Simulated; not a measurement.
# Cs2Gd2Zn2Se5S, a composed functional: a self-consistent calculation at fixed positions

Program: an electronic-structure code (development build), plane waves with its own PAW datasets. The cell is a crystal's, with a point defect. It was generated, and needn't be a real material.

## Input

Lengths are in Å, energies in eV and positions fractional. Keys for the starting density, mixing and convergence are left out.

```yaml
crystal:
  lattice:
    - [4.222443, 0.004225, -0.005941]
    - [2.103233, -7.94312, 0.010147]
    - [0.015691, 0.01832, -11.179739]
  atoms:
    - { symbol: Cs, position: [0.740572, 0.509326, 0.71786] }
    - { symbol: Cs, position: [0.190131, 0.500419, 0.27182] }
    - { symbol: Gd, position: [0.990257, 0.989471, 0.979379] }
    - { symbol: Gd, position: [0.993965, 0.007285, 0.500861] }
    - { symbol: Zn, position: [0.500483, 0.069463, 0.741907] }
    - { symbol: Zn, position: [0.567896, 0.89757, 0.245435] }
    - { symbol: Se, position: [0.395231, 0.228672, 0.930614] }
    - { symbol: Se, position: [0.650091, 0.786737, 0.437567] }
    - { symbol: S, position: [0.600493, 0.737361, 0.052737] }
    - { symbol: Se, position: [0.395948, 0.251465, 0.557077] }
    - { symbol: Se, position: [0.066282, 0.879378, 0.763057] }
    - { symbol: Se, position: [0.941749, 0.114565, 0.236394] }
kpoints:
  mp_grid: { grid: [5, 3, 2], shift: [0.5, 0.0, 0.0] }
magnetization:
  spin_polarized: false
scf:
  occupations: { method: fermi_dirac }
hamiltonian:
  pseudopotentials: { kind: paw }
  xc: { exchange: r2scan, correlation: pbe }
basis:
  ecutwfc: 500
```

## Result

- Free energy: -65007.3564 eV per cell, -5417.2797 eV per atom (its zero depends on the PAW datasets)
- Energy extrapolated to zero smearing: -65007.2212 eV per cell
- Valence electrons: 164
- k-points at the start of the run: 16
- Spin: not polarised

Electrons near each atom are the smooth valence density's integral over a sphere (radii in Å: Cs 1.40, Gd 1.40, Zn 1.40, Se 1.40, S 1.32). The spheres may overlap, only waves up to 11 Å⁻¹ are summed, and the values aren't ionic charges.

| Atom | Electrons |
|---|---|
| Cs 1 | 6.71 |
| Cs 2 | 6.70 |
| Gd 3 | 15.75 |
| Gd 4 | 15.73 |
| Zn 5 | 11.23 |
| Zn 6 | 11.16 |
| Se 7 | 15.11 |
| Se 8 | 15.24 |
| S 9 | 5.23 |
| Se 10 | 15.15 |
| Se 11 | 15.23 |
| Se 12 | 15.04 |

Long-wave Fourier components of the smooth valence density, as its integral over the cell times exp(-iG·r), in electrons:

| h k l | d, Å | Re | Im |
|---|---|---|---|
| 0 0 1 | 11.180 | -9.89 | 6.38 |
| 0 1 0 | 7.945 | 63.9 | -6.80 |
| 0 1 -1 | 6.486 | -7.32 | -8.21 |
| 0 1 1 | 6.466 | 11.5 | -3.18 |
| 0 0 2 | 5.590 | 2.19 | 9.71 |
| 0 1 -2 | 4.579 | 11.7 | -14.6 |
| 0 1 2 | 4.565 | -5.23 | -1.79 |
| 1 0 0 | 4.083 | 1.39 | 2.12 |
| 1 1 0 | 4.079 | -0.88 | 14.1 |
| 0 2 0 | 3.973 | 5.26 | 3.73 |
| 1 0 1 | 3.840 | 21.6 | -12.3 |
| 1 1 1 | 3.834 | -6.49 | 4.39 |
| 1 0 -1 | 3.831 | -9.24 | -1.95 |
| 1 1 -1 | 3.829 | 26.4 | -0.89 |

This state isn't known to be the ground state.
